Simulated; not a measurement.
# Nd2, PBE: a self-consistent calculation at fixed positions

Program: an electronic-structure code (development build), plane waves with its own PAW datasets. The cell is a known structure type with other elements put in, then strained and with its atoms displaced. It was generated, and needn't be a real material.

## Input

Lengths are in Å, energies in eV and positions fractional. Keys for the starting density, mixing and convergence are left out.

```yaml
crystal:
  lattice:
    - [1.733892, 3.01286, 0.004589]
    - [-1.739342, 3.016006, 0.013835]
    - [-0.015097, 0.017368, 5.697779]
  atoms:
    - { symbol: Nd, position: [0.201921, 0.322359, 0.267303] }
    - { symbol: Nd, position: [0.731449, 0.653686, 0.742495] }
kpoints:
  mp_grid: { grid: [6, 6, 3], shift: [0.0, 0.0, 0.0] }
magnetization:
  spin_polarized: false
scf:
  occupations: { method: fermi_dirac }
  lower_state_search: "off"
hamiltonian:
  pseudopotentials: { kind: paw }
  xc: pbe
basis:
  ecutwfc: 420
```

## Result

- Free energy: -14658.9470 eV per cell, -7329.4735 eV per atom (its zero depends on the PAW datasets)
- Energy extrapolated to zero smearing: -14658.5015 eV per cell
- Valence electrons: 28
- k-points at the start of the run: 56
- Spin: not polarised

Electrons near each atom are the smooth valence density's integral over a sphere (radii in Å: Nd 1.40). The spheres may overlap, only waves up to 11 Å⁻¹ are summed, and the values aren't ionic charges.

| Atom | Electrons |
|---|---|
| Nd 1 | 11.68 |
| Nd 2 | 11.68 |

Long-wave Fourier components of the smooth valence density, as its integral over the cell times exp(-iG·r), in electrons:

| h k l | d, Å | Re | Im |
|---|---|---|---|
| 0 0 1 | 5.698 | -1.75 | 0.05 |
| 1 1 0 | 3.014 | -11.4 | -3.33 |
| 0 1 0 | 3.012 | -6.61 | -0.50 |
| 1 0 0 | 3.007 | 1.20 | 0.26 |
| 0 0 2 | 2.849 | -11.9 | 0.73 |
| 1 1 1 | 2.671 | 5.28 | 1.37 |
| 0 1 1 | 2.671 | -9.03 | -0.40 |
| 1 0 -1 | 2.661 | 10.5 | 2.57 |
| 1 0 1 | 2.658 | -10.8 | -1.95 |
| 1 1 -1 | 2.658 | -3.63 | -1.18 |
| 0 1 -1 | 2.654 | 9.81 | 1.04 |
| 0 1 2 | 2.078 | 4.42 | 0.06 |
| 1 1 2 | 2.077 | 5.67 | 1.29 |
| 1 0 -2 | 2.070 | -1.61 | -0.45 |

This state isn't known to be the ground state.
